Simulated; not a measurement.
# NiV2Se4, r2SCAN: a self-consistent calculation at fixed positions

Program: an electronic-structure code (development build), plane waves with its own PAW datasets. The cell is a slab in vacuum. It was generated, and needn't be a real material.

## Input

Lengths are in Å, energies in eV and positions fractional. Keys for the starting density, mixing and convergence are left out.

```yaml
crystal:
  lattice:
    - [3.448833, 0.0, 0.0]
    - [-1.76386, 11.799729, 0.0]
    - [0.0, 0.0, 19.09851868]
  atoms:
    - { symbol: Ni, position: [0.137105, 0.006711, 0.4450607], spin: 2.0 }
    - { symbol: V, position: [0.393614, 0.68904, 0.55493931], spin: -2.0 }
    - { symbol: V, position: [0.30579, 0.23382, 0.49468367], spin: 2.0 }
    - { symbol: Se, position: [0.420846, 0.620828, 0.44587214], spin: 0.0 }
    - { symbol: Se, position: [0.761215, 0.361594, 0.452586], spin: 0.0 }
    - { symbol: Se, position: [0.671548, 0.07335, 0.51057437], spin: 0.0 }
    - { symbol: Se, position: [0.032939, 0.85691, 0.53569168], spin: 0.0 }
kpoints:
  mp_grid: { grid: [5, 2, 1], shift: [0.0, 0.5, 0.0] }
magnetization:
  spin_polarized: true
scf:
  occupations: { method: cold, width: 0.0237 }
hamiltonian:
  pseudopotentials: { kind: paw }
  xc: r2scan
efield:
  axis: 3
  dipole_correction: true
basis:
  ecutwfc: 500
```

## Result

- Free energy: -33589.9975 eV per cell, -4798.5711 eV per atom (its zero depends on the PAW datasets)
- Energy extrapolated to zero smearing: -33589.9975 eV per cell
- Valence electrons: 108
- k-points at the start of the run: 5
- Spin: collinear
- Total spin moment of the cell: about 2.0 μB

Electrons near each atom are the smooth valence density's integral over a sphere (radii in Å: Ni 1.38, V 1.40, Se 1.40). The spheres may overlap, only waves up to 11 Å⁻¹ are summed, and the values aren't ionic charges. The spin moments are the program's own, from other spheres that don't overlap.

| Atom | Electrons | Spin moment, μB |
|---|---|---|
| Ni 1 | 17.49 | 0.98 |
| V 2 | 11.93 | -1.78 |
| V 3 | 12.17 | 1.77 |
| Se 4 | 14.91 | 0.39 |
| Se 5 | 15.10 | -0.12 |
| Se 6 | 15.29 | 0.02 |
| Se 7 | 14.99 | 0.23 |

Long-wave Fourier components of the smooth valence density, as its integral over the cell times exp(-iG·r), in electrons:

| h k l | d, Å | Re | Im |
|---|---|---|---|
| 0 0 1 | 19.099 | -103 | -7.52 |
| 0 1 0 | 11.800 | 16.4 | 2.45 |
| 0 1 1 | 10.038 | -23.0 | 0.89 |
| 0 1 -1 | 10.038 | -9.70 | -3.80 |
| 0 0 2 | 9.549 | 88.8 | 13.7 |
| 0 1 2 | 7.423 | 28.4 | -5.76 |
| 0 1 -2 | 7.423 | 3.74 | 3.16 |
| 0 0 3 | 6.366 | -68.3 | -17.5 |
| 0 2 0 | 5.900 | 0.98 | -8.90 |
| 0 2 1 | 5.637 | -1.68 | 1.04 |
| 0 2 -1 | 5.637 | 0.30 | 15.8 |
| 0 1 3 | 5.603 | -31.9 | 11.4 |
| 0 1 -3 | 5.603 | 0.86 | -1.03 |
| 0 2 2 | 5.019 | 1.68 | 6.40 |

A later search on this cell and these settings reached a state 2.6 meV per atom lower, so the state above isn't the ground state.
